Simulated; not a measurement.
# Hg3Ce, PBE: a self-consistent calculation at fixed positions

Program: an electronic-structure code (development build), plane waves with its own PAW datasets. The cell is a known structure type with other elements put in, at an estimated volume. It was generated, and needn't be a real material.

## Input

Lengths are in Å, energies in eV and positions fractional. Keys for the starting density, mixing and convergence are left out.

```yaml
crystal:
  lattice:
    - [0.0, 4.173245, 4.173245]
    - [4.173245, 0.0, 4.173245]
    - [4.173245, 4.173245, 0.0]
  atoms:
    - { symbol: Hg, position: [0.25, 0.25, 0.25] }
    - { symbol: Hg, position: [0.75, 0.75, 0.75] }
    - { symbol: Hg, position: [0.5, 0.5, 0.5] }
    - { symbol: Ce, position: [0.0, 0.0, 0.0] }
kpoints:
  mp_grid: { grid: [4, 4, 4], shift: [0.0, 0.0, 0.0] }
magnetization:
  spin_polarized: false
scf:
  occupations: { method: fermi_dirac }
  lower_state_search: "off"
hamiltonian:
  pseudopotentials: { kind: paw }
  xc: pbe
basis:
  ecutwfc: 420
```

## Result

- Free energy: -48015.8659 eV per cell, -12003.9665 eV per atom (its zero depends on the PAW datasets)
- Energy extrapolated to zero smearing: -48015.6395 eV per cell
- Valence electrons: 72
- k-points at the start of the run: 8
- Spin: not polarised

Electrons near each atom are the smooth valence density's integral over a sphere (radii in Å: Hg 1.40, Ce 1.40). The spheres may overlap, only waves up to 11 Å⁻¹ are summed, and the values aren't ionic charges.

| Atom | Electrons |
|---|---|
| Hg 1 | 18.48 |
| Hg 2 | 18.48 |
| Hg 3 | 18.43 |
| Ce 4 | 9.16 |

Long-wave Fourier components of the smooth valence density, as the integral over the cell of the density times exp(-iG·r), in electrons:

| h k l | d, Å | Re | Im |
|---|---|---|---|
| 0 0 1 | 4.819 | -8.72 | 0.00 |
| 0 1 0 | 4.819 | -8.72 | 0.00 |
| 1 0 0 | 4.819 | -8.72 | 0.00 |
| 1 1 1 | 4.819 | -8.72 | 0.00 |
| 0 1 1 | 4.173 | -8.61 | 0.00 |
| 1 0 1 | 4.173 | -8.61 | 0.00 |
| 1 1 0 | 4.173 | -8.61 | 0.00 |
| 0 1 -1 | 2.951 | 41.4 | 0.00 |
| 1 0 -1 | 2.951 | 41.4 | 0.00 |
| 1 1 2 | 2.951 | 41.4 | 0.00 |
| 1 2 1 | 2.951 | 41.4 | 0.00 |
| 1 -1 0 | 2.951 | 41.4 | 0.00 |
| 2 1 1 | 2.951 | 41.4 | 0.00 |
| 0 1 2 | 2.517 | -7.19 | 0.00 |

This state isn't known to be the ground state. Spin polarisation was switched off, and a magnetic state may lie much lower.
